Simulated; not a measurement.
# S2ScNi2, r2SCAN: a self-consistent calculation at fixed positions

Program: an electronic-structure code (development build), plane waves with its own PAW datasets. The cell is a known structure type with other elements put in, at an estimated volume. It was generated, and needn't be a real material.

## Input

Lengths are in Å, energies in eV and positions fractional. Keys for the starting density, mixing and convergence are left out.

```yaml
crystal:
  lattice:
    - [0.0, 3.55711, 0.0]
    - [3.55711, 0.0, 0.0]
    - [1.778555, 1.778555, -6.01875]
  atoms:
    - { symbol: S, position: [0.36, 0.36, 0.28] }
    - { symbol: S, position: [0.64, 0.64, 0.72] }
    - { symbol: Sc, position: [0.0, 0.0, 0.0] }
    - { symbol: Ni, position: [0.75, 0.25, 0.5] }
    - { symbol: Ni, position: [0.25, 0.75, 0.5] }
kpoints:
  mp_grid: { grid: [5, 5, 3], shift: [0.0, 0.0, 0.0] }
magnetization:
  spin_polarized: false
scf:
  occupations: { method: fermi_dirac }
  lower_state_search: "off"
hamiltonian:
  pseudopotentials: { kind: paw }
  xc: r2scan
basis:
  ecutwfc: 500
```

## Result

- Free energy: -15646.3156 eV per cell, -3129.2631 eV per atom (its zero depends on the PAW datasets)
- Energy extrapolated to zero smearing: -15646.2505 eV per cell
- Valence electrons: 59
- k-points at the start of the run: 24
- Spin: not polarised

Electrons near each atom are the smooth valence density's integral over a sphere (radii in Å: S 1.32, Sc 1.40, Ni 1.38). The spheres may overlap, only waves up to 11 Å⁻¹ are summed, and the values aren't ionic charges.

| Atom | Electrons |
|---|---|
| S 1 | 5.70 |
| S 2 | 5.70 |
| Sc 3 | 9.26 |
| Ni 4 | 18.35 |
| Ni 5 | 18.35 |

Long-wave Fourier components of the smooth valence density, as its integral over the cell times exp(-iG·r), in electrons:

| h k l | d, Å | Re | Im |
|---|---|---|---|
| 0 0 1 | 6.019 | -25.9 | 0.00 |
| 0 1 0 | 3.411 | 2.79 | 0.00 |
| 0 1 1 | 3.411 | 2.79 | 0.00 |
| 1 0 0 | 3.411 | 2.79 | 0.00 |
| 1 0 1 | 3.411 | 2.79 | 0.00 |
| 0 0 2 | 3.009 | 28.8 | 0.00 |
| 0 1 2 | 2.662 | 9.20 | 0.00 |
| 0 1 -1 | 2.662 | 9.20 | 0.00 |
| 1 0 2 | 2.662 | 9.20 | 0.00 |
| 1 0 -1 | 2.662 | 9.20 | 0.00 |
| 1 1 1 | 2.515 | -16.0 | 0.00 |
| 1 -1 0 | 2.515 | -16.0 | 0.00 |
| 1 1 0 | 2.321 | 27.9 | 0.00 |
| 1 1 2 | 2.321 | 27.9 | 0.00 |

This state isn't known to be the ground state.
